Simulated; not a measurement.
# Si9C8, r2SCAN: a self-consistent calculation at fixed positions

Program: an electronic-structure code (development build), plane waves with its own PAW datasets. The cell is a slab in vacuum. It was generated, and needn't be a real material.

## Input

Lengths are in Å, energies in eV and positions fractional. Keys for the starting density, mixing and convergence are left out.

```yaml
crystal:
  lattice:
    - [9.21886505, 0.0, 0.0]
    - [-4.60943252, 7.98377132, 0.0]
    - [0.0, 0.0, 12.0]
  atoms:
    - { symbol: Si, position: [0.0, 0.0, 0.5], spin: 0.3333 }
    - { symbol: Si, position: [0.0, 0.333333333, 0.5] }
    - { symbol: Si, position: [0.0, 0.666666667, 0.5] }
    - { symbol: Si, position: [0.333333333, 0.0, 0.5] }
    - { symbol: Si, position: [0.333333333, 0.333333333, 0.5] }
    - { symbol: Si, position: [0.333333333, 0.666666667, 0.5] }
    - { symbol: Si, position: [0.666666667, 0.0, 0.5], spin: 0.3333 }
    - { symbol: Si, position: [0.666666667, 0.333333333, 0.5] }
    - { symbol: Si, position: [0.666666667, 0.666666667, 0.5], spin: 0.3333 }
    - { symbol: C, position: [0.111111111, 0.222222222, 0.5] }
    - { symbol: C, position: [0.111111111, 0.555555556, 0.5] }
    - { symbol: C, position: [0.111111111, 0.888888889, 0.5] }
    - { symbol: C, position: [0.444444444, 0.222222222, 0.5] }
    - { symbol: C, position: [0.444444444, 0.555555556, 0.5] }
    - { symbol: C, position: [0.444444444, 0.888888889, 0.5] }
    - { symbol: C, position: [0.777777778, 0.222222222, 0.5] }
    - { symbol: C, position: [0.777777778, 0.555555556, 0.5] }
kpoints:
  mp_grid: { grid: [3, 3, 1], shift: [0.0, 0.0, 0.0] }
magnetization:
  spin_polarized: true
scf:
  occupations: { method: gaussian, width: 0.0115 }
hamiltonian:
  pseudopotentials: { kind: paw }
  xc: r2scan
basis:
  ecutwfc: 500
total_charge: 1
```

## Result

- Free energy: -7754.2567 eV per cell, -456.1327 eV per atom (its zero depends on the PAW datasets)
- Energy extrapolated to zero smearing: -7754.2563 eV per cell
- Valence electrons: 67
- k-points at the start of the run: 3
- Spin: collinear
- Total spin moment of the cell: about 1.0 μB

Electrons near each atom are the smooth valence density's integral over a sphere (radii in Å: Si 1.40, C 1.06). The spheres may overlap, only waves up to 11 Å⁻¹ are summed, and the values aren't ionic charges. The spin moments are the program's own, from other spheres that don't overlap.

| Atom | Electrons | Spin moment, μB |
|---|---|---|
| Si 1 | 3.83 | 0.06 |
| Si 2 | 4.45 | 0.00 |
| Si 3 | 4.45 | 0.00 |
| Si 4 | 4.43 | 0.01 |
| Si 5 | 4.43 | 0.01 |
| Si 6 | 4.45 | 0.00 |
| Si 7 | 3.83 | 0.06 |
| Si 8 | 4.43 | 0.01 |
| Si 9 | 3.83 | 0.06 |
| C 10 | 4.23 | 0.01 |
| C 11 | 4.25 | -0.01 |
| C 12 | 4.23 | 0.01 |
| C 13 | 4.25 | -0.01 |
| C 14 | 4.23 | 0.01 |
| C 15 | 4.23 | 0.01 |
| C 16 | 4.23 | 0.01 |
| C 17 | 4.23 | 0.01 |

Long-wave Fourier components of the smooth valence density, as its integral over the cell times exp(-iG·r), in electrons:

| h k l | d, Å | Re | Im |
|---|---|---|---|
| 0 0 1 | 12.000 | -63.4 | 0.00 |
| 1 0 0 | 7.984 | -0.69 | -3.78 |
| 1 -1 0 | 7.984 | -2.93 | -2.49 |
| 0 1 0 | 7.984 | -2.93 | -2.49 |
| 1 0 1 | 6.647 | 0.66 | 3.65 |
| 1 0 -1 | 6.647 | 0.66 | 3.65 |
| 1 -1 1 | 6.647 | 2.84 | 2.40 |
| 1 -1 -1 | 6.647 | 2.84 | 2.40 |
| 0 1 1 | 6.647 | 2.84 | 2.40 |
| 0 1 -1 | 6.647 | 2.84 | 2.40 |
| 0 0 2 | 6.000 | 53.8 | 0.00 |
| 1 0 2 | 4.796 | -0.58 | -3.30 |
| 1 0 -2 | 4.796 | -0.58 | -3.30 |
| 1 -1 2 | 4.796 | -2.57 | -2.15 |

This state isn't known to be the ground state.
